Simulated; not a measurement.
# Li9Pb4, PBE: a self-consistent calculation at fixed positions

Program: an electronic-structure code (development build), plane waves with its own PAW datasets. The cell is a known structure type with other elements put in, then strained and with its atoms displaced. It was generated, and needn't be a real material.

## Input

Lengths are in Å, energies in eV and positions fractional. Keys for the starting density, mixing and convergence are left out.

```yaml
crystal:
  lattice:
    - [-0.030179, 5.056045, 0.038527]
    - [-8.893885, -2.43053, 5.778814]
    - [1.849061, 0.033243, 5.794568]
  atoms:
    - { symbol: Li, position: [0.76022, 0.52711, 0.856452] }
    - { symbol: Li, position: [0.25374, 0.457085, 0.207329] }
    - { symbol: Pb, position: [0.833632, 0.71583, 0.213538] }
    - { symbol: Pb, position: [0.17769, 0.303954, 0.763903] }
    - { symbol: Li, position: [0.920458, 0.822823, 0.658554] }
    - { symbol: Li, position: [0.100762, 0.179363, 0.360064] }
    - { symbol: Li, position: [0.512583, 0.083187, 0.666418] }
    - { symbol: Li, position: [0.453203, 0.911051, 0.31154] }
    - { symbol: Pb, position: [0.601924, 0.223667, 0.062923] }
    - { symbol: Pb, position: [0.386899, 0.771446, 0.95764] }
    - { symbol: Li, position: [0.701309, 0.385266, 0.457286] }
    - { symbol: Li, position: [0.276647, 0.623472, 0.511899] }
    - { symbol: Li, position: [0.030682, 0.003306, 0.988864] }
kpoints:
  mp_grid: { grid: [4, 2, 3], shift: [0.0, 0.0, 0.0] }
magnetization:
  spin_polarized: false
scf:
  occupations: { method: fermi_dirac }
  lower_state_search: "off"
hamiltonian:
  pseudopotentials: { kind: paw }
  xc: pbe
basis:
  ecutwfc: 420
```

## Result

- Free energy: -49469.8051 eV per cell, -3805.3696 eV per atom (its zero depends on the PAW datasets)
- Energy extrapolated to zero smearing: -49469.7237 eV per cell
- Valence electrons: 83
- k-points at the start of the run: 14
- Spin: not polarised

Electrons near each atom are the smooth valence density's integral over a sphere (radii in Å: Li 1.40, Pb 1.40). The spheres may overlap, only waves up to 11 Å⁻¹ are summed, and the values aren't ionic charges.

| Atom | Electrons |
|---|---|
| Li 1 | 2.38 |
| Li 2 | 2.42 |
| Pb 3 | 12.09 |
| Pb 4 | 12.05 |
| Li 5 | 2.45 |
| Li 6 | 2.48 |
| Li 7 | 2.41 |
| Li 8 | 2.45 |
| Pb 9 | 12.04 |
| Pb 10 | 12.09 |
| Li 11 | 2.46 |
| Li 12 | 2.45 |
| Li 13 | 2.44 |

Long-wave Fourier components of the smooth valence density, as its integral over the cell times exp(-iG·r), in electrons:

| h k l | d, Å | Re | Im |
|---|---|---|---|
| 0 1 0 | 10.249 | -2.74 | 0.34 |
| 0 0 1 | 5.865 | 20.3 | -1.90 |
| 0 1 1 | 5.795 | 14.8 | 1.55 |
| 0 2 0 | 5.125 | -33.4 | 2.13 |
| 1 0 0 | 4.927 | -6.05 | -2.28 |
| 1 -1 0 | 4.890 | 0.21 | -1.25 |
| 0 1 -1 | 4.593 | -7.66 | 2.88 |
| 0 2 1 | 4.493 | -26.5 | 1.51 |
| 1 1 0 | 4.095 | -8.24 | 1.66 |
| 1 -2 0 | 4.033 | -4.48 | -1.18 |
| 1 0 1 | 3.909 | 5.16 | 2.54 |
| 1 -1 -1 | 3.866 | 4.07 | -2.21 |
| 1 -1 1 | 3.655 | -17.3 | -0.83 |
| 1 1 1 | 3.650 | 11.9 | -1.41 |

This state isn't known to be the ground state.
